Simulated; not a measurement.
# Co2HgSe4, PBE with spin-orbit coupling: a self-consistent calculation at fixed positions

Program: an electronic-structure code (development build), plane waves with its own PAW datasets. The cell is a known structure type with other elements put in, at an estimated volume. It was generated, and needn't be a real material.

## Input

Lengths are in Å, energies in eV and positions fractional. Keys for the starting density, mixing and convergence are left out.

```yaml
crystal:
  lattice:
    - [0.0, 5.675434, 0.0]
    - [5.675434, 0.0, 0.0]
    - [2.837717, 2.837717, -5.339362]
  atoms:
    - { symbol: Co, position: [0.75, 0.25, 0.5], spin: 3, spin_axis: [1.0, 0.0, 0.0] }
    - { symbol: Hg, position: [0.0, 0.0, 0.0] }
    - { symbol: Se, position: [0.403, 0.413, 0.724] }
    - { symbol: Se, position: [0.587, 0.127, 0.276] }
    - { symbol: Se, position: [0.873, 0.863, 0.724] }
    - { symbol: Se, position: [0.137, 0.597, 0.276] }
    - { symbol: Co, position: [0.5, 0.5, 0.0], spin: 3, spin_axis: [-0.5, 0.86602, 0.0] }
kpoints:
  mp_grid: { grid: [4, 4, 4], shift: [0.0, 0.0, 0.0] }
magnetization:
  noncollinear: true
  spin_orbit: true
scf:
  occupations: { method: gaussian, width: 0.013 }
hamiltonian:
  pseudopotentials: { kind: paw_fr }
  xc: pbe
basis:
  ecutwfc: 420
```

## Result

- Free energy: -45984.1113 eV per cell, -6569.1588 eV per atom (its zero depends on the PAW datasets)
- Energy extrapolated to zero smearing: -45984.1111 eV per cell
- Valence electrons: 118
- k-points at the start of the run: 40
- Spin: spinor wavefunctions
- Total spin moment of the cell: about (0.1, -0.3, 0.0) μB

Electrons near each atom are the smooth valence density's integral over a sphere (radii in Å: Co 1.39, Hg 1.40, Se 1.40). The spheres may overlap, only waves up to 11 Å⁻¹ are summed, and the values aren't ionic charges. The spin moments are the program's own, under a smooth weight round each atom that overlaps its neighbours', so an atom can show some of a neighbour's spin and they needn't add up to the total.

| Atom | Electrons | Spin moment (x, y, z), μB |
|---|---|---|
| Co 1 | 16.48 | 1.09, -1.46, 0.00 |
| Hg 2 | 18.66 | 0.01, -0.01, 0.00 |
| Se 3 | 15.00 | 0.01, -0.02, 0.00 |
| Se 4 | 15.00 | 0.01, -0.02, 0.00 |
| Se 5 | 15.00 | 0.01, -0.02, 0.00 |
| Se 6 | 15.00 | 0.01, -0.02, 0.00 |
| Co 7 | 16.56 | -1.04, 1.29, 0.00 |

Long-wave Fourier components of the smooth valence density, as its integral over the cell times exp(-iG·r), in electrons:

| h k l | d, Å | Re | Im |
|---|---|---|---|
| 0 0 1 | 5.339 | 7.88 | 0.00 |
| 0 1 0 | 5.012 | -2.85 | -13.7 |
| 0 1 1 | 5.012 | -2.85 | 13.7 |
| 1 0 0 | 5.012 | -2.85 | 13.7 |
| 1 0 1 | 5.012 | -2.85 | -13.7 |
| 1 1 1 | 4.013 | 15.8 | 0.00 |
| 1 -1 0 | 4.013 | 15.8 | 0.00 |
| 1 1 0 | 3.208 | 38.9 | 43.9 |
| 1 1 2 | 3.208 | 38.9 | -43.9 |
| 1 -1 1 | 3.208 | 38.9 | 43.9 |
| 1 -1 -1 | 3.208 | 38.9 | -43.9 |
| 0 1 2 | 3.015 | 4.67 | -13.2 |
| 0 1 -1 | 3.015 | 4.67 | 13.2 |
| 1 0 2 | 3.015 | 4.67 | 13.2 |

This state isn't known to be the ground state.
